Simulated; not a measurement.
# Rh4Si4, r2SCAN: a self-consistent calculation at fixed positions

Program: an electronic-structure code (development build), plane waves with its own PAW datasets. The cell is a known structure type with other elements put in, then strained and with its atoms displaced. It was generated, and needn't be a real material.

## Input

Lengths are in Å, energies in eV and positions fractional. Keys for the starting density, mixing and convergence are left out.

```yaml
crystal:
  lattice:
    - [6.269232, -0.006859, -0.137777]
    - [-0.006033, 5.716817, 0.076382]
    - [-0.069101, 0.043551, 3.1124]
  atoms:
    - { symbol: Rh, position: [0.182037, 0.992864, 0.230455] }
    - { symbol: Rh, position: [0.779455, 0.984068, 0.78416] }
    - { symbol: Rh, position: [0.757399, 0.545701, 0.794822] }
    - { symbol: Rh, position: [0.279218, 0.482109, 0.253127] }
    - { symbol: Si, position: [0.563962, 0.235807, 0.248842] }
    - { symbol: Si, position: [0.404572, 0.820009, 0.704139] }
    - { symbol: Si, position: [0.046789, 0.270193, 0.846294] }
    - { symbol: Si, position: [0.967654, 0.71515, 0.231677] }
kpoints:
  mp_grid: { grid: [3, 3, 6], shift: [0.0, 0.0, 0.0] }
magnetization:
  spin_polarized: false
scf:
  occupations: { method: fermi_dirac }
  lower_state_search: "off"
hamiltonian:
  pseudopotentials: { kind: paw }
  xc: r2scan
basis:
  ecutwfc: 500
```

## Result

- Free energy: -28220.1634 eV per cell, -3527.5204 eV per atom (its zero depends on the PAW datasets)
- Energy extrapolated to zero smearing: -28220.1090 eV per cell
- Valence electrons: 84
- k-points at the start of the run: 28
- Spin: not polarised

Electrons near each atom are the smooth valence density's integral over a sphere (radii in Å: Rh 1.40, Si 1.40). The spheres may overlap, only waves up to 11 Å⁻¹ are summed, and the values aren't ionic charges.

| Atom | Electrons |
|---|---|
| Rh 1 | 17.14 |
| Rh 2 | 16.70 |
| Rh 3 | 16.78 |
| Rh 4 | 16.71 |
| Si 5 | 3.52 |
| Si 6 | 3.74 |
| Si 7 | 4.24 |
| Si 8 | 4.78 |

Long-wave Fourier components of the smooth valence density, as the integral over the cell of the density times exp(-iG·r), in electrons:

| h k l | d, Å | Re | Im |
|---|---|---|---|
| 1 0 0 | 6.265 | 7.62 | 0.57 |
| 0 1 0 | 5.715 | 1.09 | 4.43 |
| 1 -1 0 | 4.225 | 13.4 | -0.59 |
| 1 1 0 | 4.220 | 2.95 | 2.05 |
| 2 0 0 | 3.132 | -35.8 | 0.80 |
| 0 0 1 | 3.109 | 7.16 | -0.92 |
| 0 2 0 | 2.858 | 36.0 | 0.09 |
| 1 0 -1 | 2.835 | 39.6 | 4.19 |
| 0 1 1 | 2.763 | -3.68 | 1.36 |
| 2 -1 0 | 2.748 | 4.62 | -5.03 |
| 2 1 0 | 2.745 | 1.10 | -11.4 |
| 1 0 1 | 2.737 | -34.7 | 3.82 |
| 0 1 -1 | 2.700 | 4.89 | -0.30 |
| 1 -2 0 | 2.601 | -2.63 | -0.16 |

This state isn't known to be the ground state.
